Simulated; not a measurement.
# W2F6, r2SCAN with spin-orbit coupling: a self-consistent calculation at fixed positions

Program: an electronic-structure code (development build), plane waves with its own PAW datasets. The cell is a known structure type with other elements put in, at an estimated volume. It was generated, and needn't be a real material.

## Input

Lengths are in Å, energies in eV and positions fractional. Keys for the starting density, mixing and convergence are left out.

```yaml
crystal:
  lattice:
    - [4.756083, 0.0, 0.0]
    - [-2.378042, 4.11889, 0.0]
    - [-2.378042, 1.37296, 4.502262]
  atoms:
    - { symbol: W, position: [0.0, 0.0, 0.0], spin: 1, spin_axis: [-0.45094, 0.26035, 0.85374] }
    - { symbol: W, position: [0.5, 0.5, 0.5], spin: -1, spin_axis: [-0.45094, 0.26035, 0.85374] }
    - { symbol: F, position: [0.91, 0.75, 0.75] }
    - { symbol: F, position: [0.25, 0.41, 0.75] }
    - { symbol: F, position: [0.59, 0.09, 0.75] }
    - { symbol: F, position: [0.09, 0.25, 0.25] }
    - { symbol: F, position: [0.75, 0.59, 0.25] }
    - { symbol: F, position: [0.41, 0.91, 0.25] }
kpoints:
  mp_grid: { grid: [5, 5, 4], shift: [0.5, 0.5, 0.0] }
magnetization:
  noncollinear: true
  spin_orbit: true
scf:
  occupations: { method: fermi_dirac, width: 0.0805 }
hamiltonian:
  pseudopotentials: { kind: paw_fr }
  xc: r2scan
basis:
  ecutwfc: 500
```

## Result

- Free energy: -25602.3009 eV per cell, -3200.2876 eV per atom (its zero depends on the PAW datasets)
- Energy extrapolated to zero smearing: -25602.3009 eV per cell
- Valence electrons: 70
- k-points at the start of the run: 33
- Spin: spinor wavefunctions
- Total spin moment of the cell: about (0.0, 0.0, 0.0) μB

Electrons near each atom are the smooth valence density's integral over a sphere (radii in Å: W 1.40, F 0.96). The spheres may overlap, only waves up to 11 Å⁻¹ are summed, and the values aren't ionic charges. The spin moments are the program's own, under a smooth weight round each atom that overlaps its neighbours', so an atom can show some of a neighbour's spin and they needn't add up to the total.

| Atom | Electrons | Spin moment (x, y, z), μB |
|---|---|---|
| W 1 | 13.50 | -0.77, 0.45, 1.47 |
| W 2 | 13.50 | 0.78, -0.45, -1.47 |
| F 3 | 6.90 | 0.00, 0.00, 0.00 |
| F 4 | 6.90 | 0.00, 0.00, 0.00 |
| F 5 | 6.90 | 0.00, 0.00, 0.00 |
| F 6 | 6.90 | 0.00, 0.00, 0.00 |
| F 7 | 6.90 | 0.00, 0.00, 0.00 |
| F 8 | 6.90 | 0.00, 0.00, 0.00 |

Long-wave Fourier components of the smooth valence density, as its integral over the cell times exp(-iG·r), in electrons:

| h k l | d, Å | Re | Im |
|---|---|---|---|
| 1 -1 0 | 3.517 | 17.9 | 0.00 |
| 1 0 -1 | 3.517 | 17.9 | 0.00 |
| 0 1 1 | 3.517 | 17.9 | 0.00 |
| 1 0 1 | 2.611 | 11.9 | 0.00 |
| 0 1 -1 | 2.611 | 11.9 | 0.00 |
| 1 -1 -2 | 2.611 | 11.9 | 0.00 |
| 1 1 0 | 2.378 | -3.01 | 0.00 |
| 2 -1 -1 | 2.378 | -3.01 | 0.00 |
| 1 -2 -1 | 2.378 | -3.01 | 0.00 |
| 0 0 2 | 2.251 | -16.9 | 0.00 |
| 2 -1 0 | 2.103 | 21.9 | 0.00 |
| 1 -2 0 | 2.103 | -21.9 | 0.00 |
| 1 1 1 | 2.103 | -21.9 | 0.00 |
| 1 1 -1 | 2.103 | 21.9 | 0.00 |

This state isn't known to be the ground state.
